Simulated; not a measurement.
# Ir2O4, a composed functional: a self-consistent calculation at fixed positions

Program: an electronic-structure code (development build), plane waves with its own PAW datasets. The cell matches entry 1548817 of the Crystallography Open Database, at 1.031 times its volume per atom.

## Input

Lengths are in Å, energies in eV and positions fractional. Keys for the starting density, mixing and convergence are left out.

```yaml
crystal:
  lattice:
    - [4.550939, 0.0, 0.0]
    - [0.0, 4.550939, 0.0]
    - [0.0, 0.0, 3.190739]
  atoms:
    - { symbol: Ir, position: [0.0, 0.0, 0.0] }
    - { symbol: Ir, position: [0.5, 0.5, 0.5] }
    - { symbol: O, position: [0.3077, 0.3077, 0.0] }
    - { symbol: O, position: [0.1923, 0.8077, 0.5] }
    - { symbol: O, position: [0.6923, 0.6923, 0.0] }
    - { symbol: O, position: [0.8077, 0.1923, 0.5] }
kpoints:
  mp_grid: { grid: [4, 4, 6], shift: [0.5, 0.5, 0.5] }
magnetization:
  spin_polarized: false
scf:
  occupations: { method: fermi_dirac }
  lower_state_search: "off"
hamiltonian:
  pseudopotentials: { kind: paw }
  xc: { exchange: r2scan, correlation: pbe }
basis:
  ecutwfc: 500
```

## Result

- Free energy: -26163.5917 eV per cell, -4360.5986 eV per atom (its zero depends on the PAW datasets)
- Energy extrapolated to zero smearing: -26163.5420 eV per cell
- Valence electrons: 58
- k-points at the start of the run: 9
- Spin: not polarised

Electrons near each atom are the smooth valence density's integral over a sphere (radii in Å: Ir 1.40, O 0.95). The spheres may overlap, only waves up to 11 Å⁻¹ are summed, and the values aren't ionic charges.

| Atom | Electrons |
|---|---|
| Ir 1 | 16.37 |
| Ir 2 | 16.37 |
| O 3 | 5.78 |
| O 4 | 5.78 |
| O 5 | 5.78 |
| O 6 | 5.78 |

Long-wave Fourier components of the smooth valence density, as its integral over the cell times exp(-iG·r), in electrons:

| h k l | d, Å | Re | Im |
|---|---|---|---|
| 1 1 0 | 3.218 | 23.0 | 0.00 |
| 1 -1 0 | 3.218 | 23.0 | 0.00 |
| 0 1 1 | 2.613 | 11.3 | 0.00 |
| 0 1 -1 | 2.613 | 11.3 | 0.00 |
| 1 0 1 | 2.613 | 11.3 | 0.00 |
| 1 0 -1 | 2.613 | 11.3 | 0.00 |
| 0 2 0 | 2.276 | 3.71 | 0.00 |
| 2 0 0 | 2.276 | 3.71 | 0.00 |
| 1 1 1 | 2.266 | -12.2 | 0.00 |
| 1 1 -1 | 2.266 | -12.2 | 0.00 |
| 1 -1 1 | 2.266 | 12.2 | 0.00 |
| 1 -1 -1 | 2.266 | 12.2 | 0.00 |
| 1 2 0 | 2.035 | 7.69 | 0.00 |
| 1 -2 0 | 2.035 | -7.69 | 0.00 |

This state isn't known to be the ground state.
